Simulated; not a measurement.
# CuO2CaBr2, PBE +U: a self-consistent calculation at fixed positions

Program: an electronic-structure code (development build), plane waves with its own PAW datasets. The cell is a crystal's, with a point defect. It was generated, and needn't be a real material.

## Input

Lengths are in Å, energies in eV and positions fractional. Keys for the starting density, mixing and convergence are left out.

```yaml
crystal:
  lattice:
    - [-0.001647, 3.895258, 0.001515]
    - [3.89232, -0.001647, 0.00203]
    - [1.940815, 1.943431, -8.669976]
  atoms:
    - { symbol: Cu, position: [0.97879, 0.006837, 0.016232] }
    - { symbol: O, position: [0.441439, 0.007742, 0.997998] }
    - { symbol: O, position: [0.968619, 0.505238, 0.014605] }
    - { symbol: Ca, position: [0.386435, 0.414603, 0.203568] }
    - { symbol: Br, position: [0.213999, 0.145549, 0.670235] }
    - { symbol: Br, position: [0.78777, 0.790076, 0.355326] }
kpoints:
  mp_grid: { grid: [5, 5, 2], shift: [0.0, 0.0, 0.5] }
magnetization:
  spin_polarized: true
scf:
  occupations: { method: cold, width: 0.0447 }
hamiltonian:
  pseudopotentials: { kind: paw }
  xc: pbe
  hubbard:
    projectors: all-electron-ortho-atomic
    sites: [{ species: Cu, l: d, u: 3.18, j: 0.88 }]
basis:
  ecutwfc: 420
```

## Result

- Free energy: -15142.4243 eV per cell, -2523.7374 eV per atom (its zero depends on the PAW datasets)
- Energy extrapolated to zero smearing: -15142.4245 eV per cell
- Valence electrons: 55
- k-points at the start of the run: 25
- Spin: collinear
- Total spin moment of the cell: about 1.5 μB

Electrons near each atom are the smooth valence density's integral over a sphere (radii in Å: Cu 1.40, O 0.95, Ca 1.40, Br 1.40). The spheres may overlap, only waves up to 11 Å⁻¹ are summed, and the values aren't ionic charges. The spin moments are the program's own, from other spheres that don't overlap.

| Atom | Electrons | Spin moment, μB |
|---|---|---|
| Cu 1 | 19.13 | 0.09 |
| O 2 | 5.52 | 0.30 |
| O 3 | 5.53 | 0.19 |
| Ca 4 | 8.44 | 0.00 |
| Br 5 | 5.75 | 0.67 |
| Br 6 | 6.09 | 0.04 |

Eigenvalues of the Hubbard occupation matrices (spin up; spin down):

- Cu 1 3d: 0.74 0.97 0.99 0.99 1.00; 0.74 0.94 0.97 0.98 0.99

Long-wave Fourier components of the smooth valence density, as its integral over the cell times exp(-iG·r), in electrons:

| h k l | d, Å | Re | Im |
|---|---|---|---|
| 0 0 1 | 8.672 | 25.5 | -10.3 |
| 0 0 2 | 4.336 | 16.8 | -7.51 |
| 1 0 0 | 3.801 | 12.6 | -2.92 |
| 1 0 1 | 3.800 | 16.0 | 2.11 |
| 0 1 0 | 3.799 | 13.3 | -3.27 |
| 0 1 1 | 3.797 | 14.7 | 3.03 |
| 1 0 -1 | 3.232 | 10.9 | -2.66 |
| 0 1 -1 | 3.230 | 10.0 | -7.17 |
| 1 0 2 | 3.229 | 10.5 | 3.84 |
| 0 1 2 | 3.227 | 10.6 | 2.24 |
| 0 0 3 | 2.891 | 22.7 | -2.99 |
| 1 -1 0 | 2.755 | 15.4 | -0.25 |
| 1 1 1 | 2.752 | 15.4 | -1.46 |
| 1 -1 1 | 2.625 | 6.70 | -5.31 |

This state isn't known to be the ground state.
